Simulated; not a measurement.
# Bi2S2FeSe, PBE +U: a self-consistent calculation at fixed positions

Program: an electronic-structure code (development build), plane waves with its own PAW datasets. The cell is a crystal's, with a point defect. It was generated, and needn't be a real material.

## Input

Lengths are in Å, energies in eV and positions fractional. Keys for the starting density, mixing and convergence are left out.

```yaml
crystal:
  lattice:
    - [4.031882, -0.024679, -0.005202]
    - [-2.037314, 3.483054, 0.009313]
    - [-2.035144, 1.187239, 9.35922]
  atoms:
    - { symbol: Bi, position: [0.416497, 0.636203, 0.215401] }
    - { symbol: Bi, position: [0.645585, 0.455504, 0.795039] }
    - { symbol: S, position: [0.234676, 0.823489, 0.613304] }
    - { symbol: S, position: [0.735226, 0.103801, 0.351517] }
    - { symbol: Fe, position: [0.009787, 0.115308, 0.020666], spin: -0.87 }
    - { symbol: Se, position: [0.632858, 0.71074, 0.510106] }
kpoints:
  mp_grid: { grid: [5, 5, 2], shift: [0.0, 0.0, 0.5] }
magnetization:
  spin_polarized: true
scf:
  occupations: { method: fermi_dirac, width: 0.0105 }
hamiltonian:
  pseudopotentials: { kind: paw }
  xc: pbe
  hubbard: { projectors: atomic, sites: [{ species: Fe, l: d, u_eff: 1.25 }] }
total_charge: 1
basis:
  ecutwfc: 420
```

## Result

- Free energy: -36549.9315 eV per cell, -6091.6553 eV per atom (its zero depends on the PAW datasets)
- Valence electrons: 73
- Spin: collinear
- Total spin moment of the cell: about -2.9 μB

Electrons near each atom are the smooth valence density's integral over a sphere (radii in Å: Bi 1.40, S 1.32, Fe 1.40, Se 1.40). The spheres may overlap, only waves up to 11 Å⁻¹ are summed, and the values aren't ionic charges. The spin moments are the program's own, from other spheres that don't overlap.

| Atom | Electrons | Spin moment, μB |
|---|---|---|
| Bi 1 | 13.02 | 0.01 |
| Bi 2 | 12.68 | 0.05 |
| S 3 | 5.40 | 0.03 |
| S 4 | 6.06 | 0.00 |
| Fe 5 | 14.95 | -3.08 |
| Se 6 | 15.75 | 0.00 |

Eigenvalues of the Hubbard occupation matrices (spin up; spin down):

- Fe 5 3d: 0.07 0.09 0.09 0.78 0.81; 0.96 0.97 0.99 0.99 0.99

Long-wave Fourier components of the smooth valence density, as its integral over the cell times exp(-iG·r), in electrons:

| h k l | d, Å | Re | Im |
|---|---|---|---|
| 0 0 1 | 9.354 | -0.54 | -2.06 |
| 0 0 2 | 4.677 | 6.31 | -4.05 |
| 1 -1 -1 | 3.480 | -16.5 | 0.59 |
| 0 1 0 | 3.443 | -4.32 | 8.47 |
| 1 0 0 | 3.442 | -8.93 | 10.5 |
| 1 -1 0 | 3.397 | 20.0 | 14.0 |
| 0 1 1 | 3.372 | 9.49 | -24.2 |
| 1 0 -1 | 3.367 | 23.7 | -8.43 |
| 1 -1 -2 | 3.141 | 8.24 | 12.5 |
| 0 0 3 | 3.118 | -7.18 | 0.19 |
| 1 0 1 | 3.108 | 9.12 | -6.89 |
| 0 1 -1 | 3.106 | 2.15 | -13.8 |
| 1 -1 1 | 2.967 | 20.4 | 2.08 |
| 0 1 2 | 2.957 | 22.7 | -2.46 |

This state isn't known to be the ground state.
